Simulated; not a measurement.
# AgAlS2, PBE: a self-consistent calculation at fixed positions

Program: an electronic-structure code (development build), plane waves with its own PAW datasets. The cell is disordered. It was generated, and needn't be a real material.

## Input

Lengths are in Å, energies in eV and positions fractional. Keys for the starting density, mixing and convergence are left out.

```yaml
crystal:
  lattice:
    - [4.823392, 0.734053, -0.752507]
    - [-0.031171, 3.222196, -0.437297]
    - [0.587127, -0.497792, 4.873741]
  atoms:
    - { symbol: Ag, position: [0.001473, 0.62164, 0.625565] }
    - { symbol: Al, position: [0.467703, 0.672811, 0.315049] }
    - { symbol: S, position: [0.475065, 0.167753, 0.817993] }
    - { symbol: S, position: [0.857423, 0.024717, 0.166687] }
kpoints:
  mp_grid: { grid: [4, 6, 4], shift: [0.0, 0.5, 0.5] }
magnetization:
  spin_polarized: false
scf:
  occupations: { method: fermi_dirac }
  lower_state_search: "off"
hamiltonian:
  pseudopotentials: { kind: paw }
  xc: pbe
basis:
  ecutwfc: 420
```

## Result

- Free energy: -9931.6437 eV per cell, -2482.9109 eV per atom (its zero depends on the PAW datasets)
- Energy extrapolated to zero smearing: -9931.6112 eV per cell
- Valence electrons: 34
- k-points at the start of the run: 48
- Spin: not polarised

Electrons near each atom are the smooth valence density's integral over a sphere (radii in Å: Ag 1.40, Al 1.40, S 1.32). The spheres may overlap, only waves up to 11 Å⁻¹ are summed, and the values aren't ionic charges.

| Atom | Electrons |
|---|---|
| Ag 1 | 17.91 |
| Al 2 | 1.79 |
| S 3 | 5.19 |
| S 4 | 5.22 |

Long-wave Fourier components of the smooth valence density, as the integral over the cell of the density times exp(-iG·r), in electrons:

| h k l | d, Å | Re | Im |
|---|---|---|---|
| 1 0 0 | 4.874 | 13.0 | 2.27 |
| 0 0 1 | 4.797 | -7.85 | 10.2 |
| 1 0 -1 | 3.441 | -12.4 | -4.58 |
| 1 0 1 | 3.397 | -7.09 | 6.87 |
| 0 1 0 | 3.125 | -5.55 | 6.59 |
| 0 1 -1 | 2.946 | 12.3 | -0.09 |
| 1 1 0 | 2.833 | -8.19 | 11.6 |
| 1 1 -1 | 2.708 | 12.2 | 4.20 |
| 1 -1 0 | 2.467 | -7.57 | -7.38 |
| 2 0 0 | 2.437 | 11.8 | 1.87 |
| 0 0 2 | 2.398 | -1.91 | -10.6 |
| 0 1 1 | 2.381 | 2.22 | -11.6 |
| 1 -1 1 | 2.368 | 13.0 | -1.46 |
| 1 1 1 | 2.237 | 0.14 | -10.3 |

This state isn't known to be the ground state.
